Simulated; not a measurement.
# N8, a composed functional: a self-consistent calculation at fixed positions

Program: an electronic-structure code (development build), plane waves with its own PAW datasets. The cell is strained, with displaced atoms. It was generated, and needn't be a real material.

## Input

Lengths are in Å, energies in eV and positions fractional. Keys for the starting density, mixing and convergence are left out.

```yaml
crystal:
  lattice:
    - [5.371583, -0.04872049, -0.13162982]
    - [-0.04872049, 5.45388105, -0.02974857]
    - [-0.13162982, -0.02974857, 5.520704]
  atoms:
    - { symbol: "N", position: [0.06814777, 0.06092372, 0.05282964] }
    - { symbol: "N", position: [0.44423356, 0.94535873, 0.55769266] }
    - { symbol: "N", position: [0.5469816, 0.45348949, 0.93488207] }
    - { symbol: "N", position: [0.93831267, 0.56197401, 0.45694701] }
    - { symbol: "N", position: [0.92425211, 0.95458049, 0.94250472] }
    - { symbol: "N", position: [0.5577196, 0.04527349, 0.44172174] }
    - { symbol: "N", position: [0.43445805, 0.55050296, 0.05816634] }
    - { symbol: "N", position: [0.04811322, 0.44851544, 0.55700439] }
kpoints:
  mp_grid: { grid: [2, 2, 2], shift: [0, 0, 0] }
magnetization:
  spin_polarized: false
scf:
  occupations: { method: cold, width: 0.0773 }
hamiltonian:
  pseudopotentials: { kind: paw }
  xc:
    exchange: hjs_pbesol
    correlation: pbesol
    exx: { coeff: 0.275, omega: 0.167 }
basis:
  ecutwfc: 420
```

## Result

The hybrid ran on the mesh above. Its free energy and density were then corrected to a 4×4×3 mesh, by adding the change that a PBEsol run showed between the two meshes.

- Free energy: -3040.5217 eV per cell, -380.0652 eV per atom (its zero depends on the PAW datasets)
- Valence electrons: 40
- k-points at the start of the run: 8
- Spin: not polarised

Electrons near each atom are the smooth valence density's integral over a sphere (radii in Å: N 1.02). The spheres may overlap, only waves up to 11 Å⁻¹ are summed, and the values aren't ionic charges.

| Atom | Electrons |
|---|---|
| N 1 | 5.48 |
| N 2 | 5.71 |
| N 3 | 5.63 |
| N 4 | 5.89 |
| N 5 | 5.48 |
| N 6 | 5.71 |
| N 7 | 5.63 |
| N 8 | 5.89 |

Long-wave Fourier components of the smooth valence density, as its integral over the cell times exp(-iG·r), in electrons:

| h k l | d, Å | Re | Im |
|---|---|---|---|
| 0 0 1 | 5.516 | -0.20 | 0.64 |
| 0 1 0 | 5.453 | 0.02 | 0.22 |
| 1 0 0 | 5.366 | -0.32 | 0.11 |
| 1 0 -1 | 3.943 | 0.04 | -0.85 |
| 0 1 -1 | 3.900 | 0.04 | -0.32 |
| 1 -1 0 | 3.861 | 0.12 | 0.81 |
| 0 1 1 | 3.856 | 0.06 | -1.08 |
| 1 1 0 | 3.790 | -0.67 | 0.01 |
| 1 0 1 | 3.756 | -0.71 | -0.43 |
| 1 -1 -1 | 3.203 | 22.4 | 1.07 |
| 1 1 -1 | 3.187 | 22.0 | 0.32 |
| 1 -1 1 | 3.124 | 22.1 | 1.01 |
| 1 1 1 | 3.064 | 21.5 | 0.34 |
| 0 0 2 | 2.758 | 18.0 | -0.09 |

This state isn't known to be the ground state.
